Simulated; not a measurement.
# V2As2Mn2, PBE with spin-orbit coupling: a self-consistent calculation at fixed positions

Program: an electronic-structure code (development build), plane waves with its own PAW datasets. The cell is a known structure type with other elements put in, at an estimated volume. It was generated, and needn't be a real material.

## Input

Lengths are in Å, energies in eV and positions fractional. Keys for the starting density, mixing and convergence are left out.

```yaml
crystal:
  lattice:
    - [3.811145, 0.0, 0.0]
    - [0.0, 3.811145, 0.0]
    - [0.0, 0.0, 6.104002]
  atoms:
    - { symbol: V, position: [0.0, 0.0, 0.0], spin: 2, spin_axis: [0.0, 0.0, 1.0] }
    - { symbol: V, position: [0.5, 0.5, 0.0], spin: -2, spin_axis: [0.0, 0.0, 1.0] }
    - { symbol: As, position: [0.0, 0.5, 0.746] }
    - { symbol: As, position: [0.5, 0.0, 0.254] }
    - { symbol: Mn, position: [0.0, 0.5, 0.3293], spin: 4.5, spin_axis: [0.0, 0.0, 1.0] }
    - { symbol: Mn, position: [0.5, 0.0, 0.6707], spin: -4.5, spin_axis: [0.0, 0.0, 1.0] }
kpoints:
  mp_grid: { grid: [5, 5, 3], shift: [0.0, 0.0, 0.0] }
magnetization:
  noncollinear: true
  spin_orbit: true
scf:
  occupations: { method: fermi_dirac, width: 0.0305 }
hamiltonian:
  pseudopotentials: { kind: paw_fr }
  xc: pbe
basis:
  ecutwfc: 420
```

## Result

- Free energy: -23336.7997 eV per cell, -3889.4666 eV per atom (its zero depends on the PAW datasets)
- Energy extrapolated to zero smearing: -23336.7923 eV per cell
- Valence electrons: 86
- k-points at the start of the run: 22
- Spin: spinor wavefunctions
- Total spin moment of the cell: about (0.0, 0.0, 0.0) μB

Electrons near each atom are the smooth valence density's integral over a sphere (radii in Å: V 1.40, As 1.40, Mn 1.40). The spheres may overlap, only waves up to 11 Å⁻¹ are summed, and the values aren't ionic charges. The spin moments are the program's own, under a smooth weight round each atom that overlaps its neighbours', so an atom can show some of a neighbour's spin and they needn't add up to the total.

| Atom | Electrons | Spin moment (x, y, z), μB |
|---|---|---|
| V 1 | 12.67 | 0.00, 0.00, 0.00 |
| V 2 | 12.67 | 0.00, 0.00, 0.00 |
| As 3 | 14.56 | 0.00, 0.00, -0.01 |
| As 4 | 14.56 | 0.00, 0.00, 0.01 |
| Mn 5 | 14.31 | 0.00, 0.00, 3.17 |
| Mn 6 | 14.31 | 0.00, 0.00, -3.17 |

Long-wave Fourier components of the smooth valence density, as its integral over the cell times exp(-iG·r), in electrons:

| h k l | d, Å | Re | Im |
|---|---|---|---|
| 0 0 1 | 6.104 | 9.47 | 0.00 |
| 0 1 1 | 3.233 | 0.00 | -2.02 |
| 0 1 -1 | 3.233 | 0.00 | 2.02 |
| 1 0 1 | 3.233 | 0.00 | 2.02 |
| 1 0 -1 | 3.233 | 0.00 | -2.02 |
| 0 0 2 | 3.052 | -14.8 | 0.00 |
| 1 1 0 | 2.695 | -22.7 | 0.00 |
| 1 -1 0 | 2.695 | -22.7 | 0.00 |
| 1 1 1 | 2.465 | 23.3 | 0.00 |
| 1 1 -1 | 2.465 | 23.3 | 0.00 |
| 1 -1 1 | 2.465 | 23.3 | 0.00 |
| 1 -1 -1 | 2.465 | 23.3 | 0.00 |
| 0 1 2 | 2.382 | 0.00 | -13.9 |
| 0 1 -2 | 2.382 | 0.00 | 13.9 |

This state isn't known to be the ground state.
